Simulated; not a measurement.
# Os4Lu2, PBE: a self-consistent calculation at fixed positions

Program: an electronic-structure code (development build), plane waves with its own PAW datasets. The cell is a known structure type with other elements put in, then strained and with its atoms displaced. It was generated, and needn't be a real material.

## Input

Lengths are in Å, energies in eV and positions fractional. Keys for the starting density, mixing and convergence are left out.

```yaml
crystal:
  lattice:
    - [-0.074615, 3.652913, 3.685343]
    - [3.629266, -0.006898, 3.617627]
    - [3.677377, 3.633307, -0.055008]
  atoms:
    - { symbol: Os, position: [0.648175, 0.639834, 0.671214] }
    - { symbol: Os, position: [0.128744, 0.632408, 0.618099] }
    - { symbol: Os, position: [0.622794, 0.646847, 0.145254] }
    - { symbol: Os, position: [0.594078, 0.161806, 0.638026] }
    - { symbol: Lu, position: [0.958523, 0.979155, 0.032604] }
    - { symbol: Lu, position: [0.274624, 0.191974, 0.262611] }
kpoints:
  mp_grid: { grid: [4, 4, 4], shift: [0.5, 0.5, 0.0] }
magnetization:
  spin_polarized: false
scf:
  occupations: { method: fermi_dirac }
  lower_state_search: "off"
hamiltonian:
  pseudopotentials: { kind: paw }
  xc: pbe
basis:
  ecutwfc: 420
```

## Result

- Free energy: -75003.1689 eV per cell, -12500.5282 eV per atom (its zero depends on the PAW datasets)
- Energy extrapolated to zero smearing: -75003.0913 eV per cell
- Valence electrons: 114
- k-points at the start of the run: 32
- Spin: not polarised

Electrons near each atom are the smooth valence density's integral over a sphere (radii in Å: Os 1.40, Lu 1.40). The spheres may overlap, only waves up to 11 Å⁻¹ are summed, and the values aren't ionic charges.

| Atom | Electrons |
|---|---|
| Os 1 | 15.39 |
| Os 2 | 15.35 |
| Os 3 | 15.38 |
| Os 4 | 15.31 |
| Lu 5 | 23.22 |
| Lu 6 | 23.23 |

Long-wave Fourier components of the smooth valence density, as the integral over the cell of the density times exp(-iG·r), in electrons:

| h k l | d, Å | Re | Im |
|---|---|---|---|
| 1 0 0 | 4.302 | -0.86 | 1.09 |
| 0 0 1 | 4.271 | 3.42 | -6.22 |
| 0 1 0 | 4.198 | 10.9 | 1.01 |
| 1 1 1 | 4.188 | 0.57 | 5.35 |
| 0 1 1 | 3.689 | 2.85 | -6.95 |
| 1 1 0 | 3.677 | -3.80 | 3.68 |
| 1 0 1 | 3.647 | -1.86 | 6.55 |
| 1 0 -1 | 2.649 | 29.7 | 8.65 |
| 1 -1 0 | 2.603 | 29.7 | -8.40 |
| 2 1 1 | 2.594 | 31.2 | 10.5 |
| 0 1 -1 | 2.585 | 28.6 | 13.9 |
| 1 1 2 | 2.584 | 33.9 | 7.65 |
| 1 2 1 | 2.562 | 29.6 | 15.9 |
| 1 -1 -1 | 2.247 | 25.2 | 27.7 |

This state isn't known to be the ground state.
